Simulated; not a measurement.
# Li10Se5, r2SCAN: a self-consistent calculation at fixed positions

Program: an electronic-structure code (development build), plane waves with its own PAW datasets. The cell is a slab in vacuum. It was generated, and needn't be a real material.

## Input

Lengths are in Å, energies in eV and positions fractional. Keys for the starting density, mixing and convergence are left out.

```yaml
crystal:
  lattice:
    - [4.320517, 0.0, 0.0]
    - [2.154172, -3.743176, 0.0]
    - [0.0, 0.0, 32.97626434]
  atoms:
    - { symbol: Li, position: [0.50759, 0.415816, 0.32059016] }
    - { symbol: Li, position: [0.93174, 0.724996, 0.42283473] }
    - { symbol: Li, position: [0.227966, 0.089931, 0.52701439] }
    - { symbol: Li, position: [0.594102, 0.279372, 0.62941346] }
    - { symbol: Li, position: [0.954509, 0.640566, 0.74223885] }
    - { symbol: Li, position: [0.86653, 0.838618, 0.25776116] }
    - { symbol: Li, position: [0.295693, 0.040352, 0.37372594] }
    - { symbol: Li, position: [0.518875, 0.441275, 0.46984466] }
    - { symbol: Li, position: [0.910084, 0.699236, 0.58045763] }
    - { symbol: Li, position: [0.324372, 0.891513, 0.686645] }
    - { symbol: Se, position: [0.215092, 0.18912, 0.29344483] }
    - { symbol: Se, position: [0.498356, 0.436495, 0.40815972] }
    - { symbol: Se, position: [0.896062, 0.80404, 0.49432335] }
    - { symbol: Se, position: [0.22531, 0.999836, 0.60603635] }
    - { symbol: Se, position: [0.735341, 0.241062, 0.71643147] }
kpoints:
  mp_grid: { grid: [5, 5, 1], shift: [0.5, 0.5, 0.0] }
magnetization:
  spin_polarized: false
scf:
  occupations: { method: fermi_dirac }
  lower_state_search: "off"
hamiltonian:
  pseudopotentials: { kind: paw }
  xc: r2scan
efield:
  axis: 3
  dipole_correction: true
basis:
  ecutwfc: 500
```

## Result

- Free energy: -29460.1202 eV per cell, -1964.0080 eV per atom (its zero depends on the PAW datasets)
- Energy extrapolated to zero smearing: -29460.1201 eV per cell
- Valence electrons: 110
- k-points at the start of the run: 13
- Spin: not polarised

Electrons near each atom are the smooth valence density's integral over a sphere (radii in Å: Li 1.40, Se 1.40). The spheres may overlap, only waves up to 11 Å⁻¹ are summed, and the values aren't ionic charges.

| Atom | Electrons |
|---|---|
| Li 1 | 2.86 |
| Li 2 | 3.12 |
| Li 3 | 2.63 |
| Li 4 | 2.67 |
| Li 5 | 2.61 |
| Li 6 | 2.41 |
| Li 7 | 2.65 |
| Li 8 | 3.33 |
| Li 9 | 2.66 |
| Li 10 | 2.68 |
| Se 11 | 15.12 |
| Se 12 | 15.27 |
| Se 13 | 15.16 |
| Se 14 | 15.16 |
| Se 15 | 15.11 |

Long-wave Fourier components of the smooth valence density, as its integral over the cell times exp(-iG·r), in electrons:

| h k l | d, Å | Re | Im |
|---|---|---|---|
| 0 0 1 | 32.976 | -67.5 | 0.93 |
| 0 0 2 | 16.488 | -3.25 | 2.23 |
| 0 0 3 | 10.992 | 19.2 | -5.47 |
| 0 0 4 | 8.244 | 9.79 | 4.85 |
| 0 0 5 | 6.595 | -14.8 | -4.96 |
| 0 0 6 | 5.496 | -15.0 | 9.86 |
| 0 0 7 | 4.711 | 24.4 | -12.5 |
| 0 0 8 | 4.122 | 11.6 | 4.25 |
| 1 0 0 | 3.745 | 0.75 | -5.03 |
| 0 1 0 | 3.743 | 10.5 | -14.1 |
| 1 1 0 | 3.739 | 10.5 | 2.66 |
| 1 0 1 | 3.721 | -15.7 | 9.23 |
| 1 0 -1 | 3.721 | 15.1 | -1.01 |
| 0 1 1 | 3.719 | -7.65 | 7.47 |

This state isn't known to be the ground state.
